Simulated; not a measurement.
# O2Rb4Mn4Bi4, r2SCAN: a self-consistent calculation at fixed positions

Program: an electronic-structure code (development build), plane waves with its own PAW datasets. The cell is a known structure type with other elements put in, at an estimated volume. It was generated, and needn't be a real material.

## Input

Lengths are in Å, energies in eV and positions fractional. Keys for the starting density, mixing and convergence are left out.

```yaml
crystal:
  lattice:
    - [2.432845, 4.213812, 0.0]
    - [-2.432845, 4.213812, 0.0]
    - [0.0, 0.0, 20.359314]
  atoms:
    - { symbol: O, position: [0.3333, 0.3334, 0.75] }
    - { symbol: O, position: [0.6666, 0.6667, 0.25] }
    - { symbol: Rb, position: [0.0, 0.0, 0.0] }
    - { symbol: Rb, position: [0.0, 0.0, 0.5] }
    - { symbol: Mn, position: [0.3333, 0.3334, 0.6499] }
    - { symbol: Mn, position: [0.6666, 0.6667, 0.1499] }
    - { symbol: Mn, position: [0.3333, 0.3334, 0.8501] }
    - { symbol: Mn, position: [0.6667, 0.6667, 0.3501] }
    - { symbol: Bi, position: [0.3333, 0.3334, 0.3883] }
    - { symbol: Bi, position: [0.6666, 0.6667, 0.8883] }
    - { symbol: Bi, position: [0.3333, 0.3334, 0.1117] }
    - { symbol: Bi, position: [0.6667, 0.6667, 0.6117] }
    - { symbol: Rb, position: [0.0, 0.0, 0.25] }
    - { symbol: Rb, position: [0.0, 0.0, 0.75] }
kpoints:
  mp_grid: { grid: [4, 4, 1], shift: [0.0, 0.0, 0.0] }
magnetization:
  spin_polarized: false
scf:
  occupations: { method: fermi_dirac }
  lower_state_search: "off"
hamiltonian:
  pseudopotentials: { kind: paw }
  xc: r2scan
basis:
  ecutwfc: 500
```

## Result

- Free energy: -79499.6707 eV per cell, -5678.5479 eV per atom (its zero depends on the PAW datasets)
- Energy extrapolated to zero smearing: -79499.3395 eV per cell
- Valence electrons: 168
- k-points at the start of the run: 10
- Spin: not polarised

Electrons near each atom are the smooth valence density's integral over a sphere (radii in Å: O 0.95, Rb 1.40, Mn 1.40, Bi 1.40). The spheres may overlap, only waves up to 11 Å⁻¹ are summed, and the values aren't ionic charges.

| Atom | Electrons |
|---|---|
| O 1 | 5.56 |
| O 2 | 5.56 |
| Rb 3 | 7.48 |
| Rb 4 | 7.49 |
| Mn 5 | 14.09 |
| Mn 6 | 14.09 |
| Mn 7 | 14.09 |
| Mn 8 | 14.09 |
| Bi 9 | 12.88 |
| Bi 10 | 12.88 |
| Bi 11 | 12.88 |
| Bi 12 | 12.88 |
| Rb 13 | 7.51 |
| Rb 14 | 7.51 |

Long-wave Fourier components of the smooth valence density, as its integral over the cell times exp(-iG·r), in electrons:

| h k l | d, Å | Re | Im |
|---|---|---|---|
| 0 0 2 | 10.180 | -20.3 | 0.00 |
| 0 0 4 | 5.090 | -49.1 | 0.00 |
| 1 1 0 | 4.214 | -27.6 | 0.01 |
| 0 1 0 | 4.214 | -27.6 | 0.02 |
| 1 0 0 | 4.214 | -27.6 | -0.01 |
| 1 1 1 | 4.126 | -19.5 | 0.00 |
| 1 1 -1 | 4.126 | 19.5 | -0.01 |
| 0 1 1 | 4.126 | 19.5 | -0.01 |
| 0 1 -1 | 4.126 | -19.5 | 0.01 |
| 1 0 1 | 4.126 | 19.5 | 0.00 |
| 1 0 -1 | 4.126 | -19.5 | -0.01 |
| 1 1 2 | 3.893 | 9.00 | 0.00 |
| 1 1 -2 | 3.893 | 9.00 | 0.00 |
| 0 1 2 | 3.893 | 9.01 | 0.00 |

This state isn't known to be the ground state.
